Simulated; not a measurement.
# Sn2Tl4Hf2S8, a composed functional: a self-consistent calculation at fixed positions

Program: an electronic-structure code (development build), plane waves with its own PAW datasets. The cell is a known structure type with other elements put in, then strained and with its atoms displaced. It was generated, and needn't be a real material.

## Input

Lengths are in Å, energies in eV and positions fractional. Keys for the starting density, mixing and convergence are left out.

```yaml
crystal:
  lattice:
    - [0.135721, 7.971414, 0.100954]
    - [7.569655, -3.857964, -0.038711]
    - [2.17809, -0.041918, -6.360013]
  atoms:
    - { symbol: Sn, position: [0.606506, 0.980401, 0.809743] }
    - { symbol: Sn, position: [0.353773, 0.021328, 0.256781] }
    - { symbol: Tl, position: [0.597908, 0.518891, 0.775353] }
    - { symbol: Tl, position: [0.098018, 0.49192, 0.698139] }
    - { symbol: Tl, position: [0.369298, 0.481874, 0.229573] }
    - { symbol: Tl, position: [0.886231, 0.481284, 0.291545] }
    - { symbol: Hf, position: [0.146593, 0.003325, 0.748849] }
    - { symbol: Hf, position: [0.849428, 0.972375, 0.272266] }
    - { symbol: S, position: [0.233072, 0.2138, 0.001218] }
    - { symbol: S, position: [0.01725, 0.803835, 0.507013] }
    - { symbol: S, position: [0.797917, 0.844508, 0.973808] }
    - { symbol: S, position: [0.006934, 0.205028, 0.477315] }
    - { symbol: S, position: [0.444326, 0.186249, 0.537157] }
    - { symbol: S, position: [0.249346, 0.782669, 0.938426] }
    - { symbol: S, position: [0.527238, 0.822055, 0.480664] }
    - { symbol: S, position: [0.775034, 0.233609, 0.025776] }
kpoints:
  mp_grid: { grid: [3, 3, 3], shift: [0.0, 0.5, 0.5] }
magnetization:
  spin_polarized: false
scf:
  occupations: { method: fermi_dirac }
  lower_state_search: "off"
hamiltonian:
  pseudopotentials: { kind: paw }
  xc: { exchange: { pbe: 0.19, rpbe: 0.81 }, correlation: pbe }
basis:
  ecutwfc: 420
```

## Result

- Free energy: -96600.3239 eV per cell, -6037.5202 eV per atom (its zero depends on the PAW datasets)
- Energy extrapolated to zero smearing: -96600.3215 eV per cell
- Valence electrons: 180
- k-points at the start of the run: 14
- Spin: not polarised

Electrons near each atom are the smooth valence density's integral over a sphere (radii in Å: Sn 1.40, Tl 1.40, Hf 1.40, S 1.32). The spheres may overlap, only waves up to 11 Å⁻¹ are summed, and the values aren't ionic charges.

| Atom | Electrons |
|---|---|
| Sn 1 | 12.23 |
| Sn 2 | 12.19 |
| Tl 3 | 11.19 |
| Tl 4 | 11.22 |
| Tl 5 | 11.21 |
| Tl 6 | 11.20 |
| Hf 7 | 24.02 |
| Hf 8 | 23.86 |
| S 9 | 5.39 |
| S 10 | 5.43 |
| S 11 | 5.52 |
| S 12 | 5.38 |
| S 13 | 5.46 |
| S 14 | 5.41 |
| S 15 | 5.34 |
| S 16 | 5.29 |

Long-wave Fourier components of the smooth valence density, as its integral over the cell times exp(-iG·r), in electrons:

| h k l | d, Å | Re | Im |
|---|---|---|---|
| 0 1 0 | 7.225 | 39.9 | 0.50 |
| 1 0 0 | 7.097 | 15.2 | -4.64 |
| 1 -1 0 | 6.861 | 18.2 | -0.51 |
| 0 0 1 | 6.362 | -3.04 | 1.11 |
| 0 1 1 | 5.792 | -2.40 | 0.25 |
| 1 -1 -1 | 5.134 | -16.5 | 4.41 |
| 1 0 1 | 5.095 | 11.5 | -0.30 |
| 1 0 -1 | 4.445 | -29.1 | 4.22 |
| 1 -1 1 | 4.305 | 18.5 | -0.44 |
| 1 1 0 | 4.197 | 2.76 | -0.54 |
| 0 1 -1 | 4.155 | 4.78 | -1.11 |
| 1 -2 0 | 4.051 | 20.0 | -6.83 |
| 1 1 1 | 4.036 | 27.8 | 3.60 |
| 2 -1 0 | 3.983 | -21.1 | -1.42 |

This state isn't known to be the ground state.
